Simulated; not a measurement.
# N4C2Cu2Pd, r2SCAN: a self-consistent calculation at fixed positions

Program: an electronic-structure code (development build), plane waves with its own PAW datasets. The cell is a crystal's, with a point defect. It was generated, and needn't be a real material.

## Input

Lengths are in Å, energies in eV and positions fractional. Keys for the starting density, mixing and convergence are left out.

```yaml
crystal:
  lattice:
    - [3.328688, -0.045718, -0.062316]
    - [1.711545, -3.185041, -0.013042]
    - [0.195783, 0.055127, -9.824729]
  atoms:
    - { symbol: "N", position: [0.373708, 0.24249, 0.612833] }
    - { symbol: "N", position: [0.635022, 0.778175, 0.116098] }
    - { symbol: "N", position: [0.627076, 0.731252, 0.378549] }
    - { symbol: "N", position: [0.398048, 0.214818, 0.877357] }
    - { symbol: C, position: [0.370422, 0.245631, 0.744266] }
    - { symbol: C, position: [0.600163, 0.784742, 0.24303] }
    - { symbol: Cu, position: [0.008224, 0.000148, 0.003852] }
    - { symbol: Cu, position: [0.991517, 0.999513, 0.50806] }
    - { symbol: Pd, position: [0.282882, 0.425109, 0.269413] }
kpoints:
  mp_grid: { grid: [6, 6, 2], shift: [0.5, 0.5, 0.5] }
magnetization:
  spin_polarized: false
scf:
  occupations: { method: gaussian, width: 0.2637 }
  lower_state_search: "off"
hamiltonian:
  pseudopotentials: { kind: paw }
  xc: r2scan
basis:
  ecutwfc: 500
```

## Result

- Free energy: -22283.7703 eV per cell, -2475.9745 eV per atom (its zero depends on the PAW datasets)
- Energy extrapolated to zero smearing: -22283.7054 eV per cell
- Valence electrons: 84
- k-points at the start of the run: 36
- Spin: not polarised

Electrons near each atom are the smooth valence density's integral over a sphere (radii in Å: N 1.02, C 1.06, Cu 1.40, Pd 1.40). The spheres may overlap, only waves up to 11 Å⁻¹ are summed, and the values aren't ionic charges.

| Atom | Electrons |
|---|---|
| N 1 | 5.17 |
| N 2 | 5.29 |
| N 3 | 5.15 |
| N 4 | 5.08 |
| C 5 | 4.71 |
| C 6 | 5.30 |
| Cu 7 | 18.36 |
| Cu 8 | 18.38 |
| Pd 9 | 17.80 |

Long-wave Fourier components of the smooth valence density, as its integral over the cell times exp(-iG·r), in electrons:

| h k l | d, Å | Re | Im |
|---|---|---|---|
| 0 0 1 | 9.819 | -2.13 | -16.5 |
| 0 0 2 | 4.909 | 14.5 | 0.69 |
| 0 0 3 | 3.273 | 4.20 | 13.0 |
| 0 1 0 | 3.161 | 20.5 | -5.45 |
| 0 1 -1 | 3.020 | -5.59 | -9.78 |
| 0 1 1 | 2.998 | 10.4 | 11.8 |
| 1 1 0 | 2.979 | 12.6 | 11.3 |
| 1 0 0 | 2.909 | 13.7 | -10.9 |
| 1 1 1 | 2.874 | 2.10 | 0.74 |
| 1 1 -1 | 2.828 | -2.43 | -5.79 |
| 1 0 1 | 2.820 | -2.07 | 3.07 |
| 1 0 -1 | 2.759 | 2.39 | -2.13 |
| 0 1 -2 | 2.673 | 35.0 | 9.30 |
| 0 1 2 | 2.643 | 37.0 | -0.22 |

This state isn't known to be the ground state.
